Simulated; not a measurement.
# Ir2SnZn, PBE: a self-consistent calculation at fixed positions

Program: an electronic-structure code (development build), plane waves with its own PAW datasets. The cell is a known structure type with other elements put in, then strained and with its atoms displaced. It was generated, and needn't be a real material.

## Input

Lengths are in Å, energies in eV and positions fractional. Keys for the starting density, mixing and convergence are left out.

```yaml
crystal:
  lattice:
    - [0.020073, 3.068505, 3.041891]
    - [3.157387, 0.012123, 3.049841]
    - [3.253626, 3.172694, -0.084116]
  atoms:
    - { symbol: Ir, position: [0.532751, 0.460169, 0.479564], spin: 1.0 }
    - { symbol: Sn, position: [0.644187, 0.729, 0.887126] }
    - { symbol: Zn, position: [0.279219, 0.174966, 0.204571] }
    - { symbol: Ir, position: [0.027359, 0.938352, 0.016091], spin: 1.0 }
kpoints:
  mp_grid: { grid: [5, 5, 5], shift: [0.0, 0.0, 0.5] }
magnetization:
  spin_polarized: true
scf:
  occupations: { method: fermi_dirac }
hamiltonian:
  pseudopotentials: { kind: paw }
  xc: pbe
basis:
  ecutwfc: 420
```

## Result

- Free energy: -33210.1453 eV per cell, -8302.5363 eV per atom (its zero depends on the PAW datasets)
- Energy extrapolated to zero smearing: -33210.1215 eV per cell
- Valence electrons: 60
- k-points at the start of the run: 63
- Spin: collinear, with every site's spin moment under 0.01 μB

Electrons near each atom are the smooth valence density's integral over a sphere (radii in Å: Ir 1.40, Sn 1.40, Zn 1.40). The spheres may overlap, only waves up to 11 Å⁻¹ are summed, and the values aren't ionic charges.

| Atom | Electrons |
|---|---|
| Ir 1 | 16.23 |
| Sn 2 | 13.26 |
| Zn 3 | 11.80 |
| Ir 4 | 16.31 |

Long-wave Fourier components of the smooth valence density, as its integral over the cell times exp(-iG·r), in electrons:

| h k l | d, Å | Re | Im |
|---|---|---|---|
| 0 0 1 | 3.725 | 9.91 | -5.53 |
| 1 1 1 | 3.593 | -5.49 | -2.29 |
| 0 1 0 | 3.579 | 2.46 | 2.59 |
| 1 0 0 | 3.564 | -7.32 | -1.38 |
| 0 1 1 | 3.193 | 7.29 | 6.73 |
| 1 0 1 | 3.112 | 3.51 | -2.84 |
| 1 1 0 | 3.086 | 6.29 | -5.84 |
| 1 1 2 | 2.270 | 22.0 | 2.66 |
| 1 0 -1 | 2.246 | 19.8 | 0.02 |
| 0 1 -1 | 2.224 | 22.9 | 10.3 |
| 1 2 1 | 2.194 | 21.2 | 12.3 |
| 1 -1 0 | 2.189 | 22.0 | -7.65 |
| 2 1 1 | 2.160 | 24.0 | 5.21 |
| 0 1 2 | 1.953 | -9.86 | 1.64 |

This state isn't known to be the ground state.
